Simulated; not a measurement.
# O4SrGaLi2, PBE: a self-consistent calculation at fixed positions

Program: an electronic-structure code (development build), plane waves with its own PAW datasets. The cell is a known structure type with other elements put in, at an estimated volume. It was generated, and needn't be a real material.

## Input

Lengths are in Å, energies in eV and positions fractional. Keys for the starting density, mixing and convergence are left out.

```yaml
crystal:
  lattice:
    - [-2.594872, 2.594872, 3.328765]
    - [2.594872, -2.594872, 3.328765]
    - [2.594872, 2.594872, -3.328765]
  atoms:
    - { symbol: O, position: [0.348, 0.348, 0.398] }
    - { symbol: O, position: [0.652, 0.05, 0.0] }
    - { symbol: O, position: [0.95, 0.95, 0.602] }
    - { symbol: O, position: [0.05, 0.652, 0.0] }
    - { symbol: Sr, position: [0.5, 0.5, 0.0] }
    - { symbol: Ga, position: [0.0, 0.0, 0.0] }
    - { symbol: Li, position: [0.75, 0.25, 0.5] }
    - { symbol: Li, position: [0.25, 0.75, 0.5] }
kpoints:
  mp_grid: { grid: [5, 5, 5], shift: [0.0, 0.0, 0.0] }
magnetization:
  spin_polarized: false
scf:
  occupations: { method: cold, width: 0.0132 }
  lower_state_search: "off"
hamiltonian:
  pseudopotentials: { kind: paw }
  xc: pbe
basis:
  ecutwfc: 420
```

## Result

- Free energy: -10011.3977 eV per cell, -1251.4247 eV per atom (its zero depends on the PAW datasets)
- Energy extrapolated to zero smearing: -10011.3977 eV per cell
- Valence electrons: 53
- k-points at the start of the run: 18
- Spin: not polarised

Electrons near each atom are the smooth valence density's integral over a sphere (radii in Å: O 0.95, Sr 1.40, Ga 1.40, Li 1.40). The spheres may overlap, only waves up to 11 Å⁻¹ are summed, and the values aren't ionic charges.

| Atom | Electrons |
|---|---|
| O 1 | 5.72 |
| O 2 | 5.72 |
| O 3 | 5.72 |
| O 4 | 5.72 |
| Sr 5 | 8.22 |
| Ga 6 | 14.26 |
| Li 7 | 3.61 |
| Li 8 | 3.61 |

Long-wave Fourier components of the smooth valence density, as its integral over the cell times exp(-iG·r), in electrons:

| h k l | d, Å | Re | Im |
|---|---|---|---|
| 0 1 0 | 4.093 | 7.90 | 0.00 |
| 0 1 -1 | 4.093 | 7.90 | 0.00 |
| 1 0 0 | 4.093 | 7.90 | 0.00 |
| 1 0 -1 | 4.093 | 7.90 | 0.00 |
| 0 0 1 | 3.670 | 13.5 | 0.00 |
| 1 -1 0 | 3.670 | 13.5 | 0.00 |
| 1 1 -1 | 3.329 | 4.91 | 0.00 |
| 1 -1 1 | 2.595 | 2.57 | 0.00 |
| 1 -1 -1 | 2.595 | 2.57 | 0.00 |
| 2 0 -1 | 2.466 | 14.6 | -13.4 |
| 0 2 -1 | 2.466 | 14.6 | -13.4 |
| 1 1 0 | 2.466 | 14.6 | 13.4 |
| 1 1 -2 | 2.466 | 14.6 | 13.4 |
| 0 1 1 | 2.192 | 2.54 | 6.24 |

This state isn't known to be the ground state.
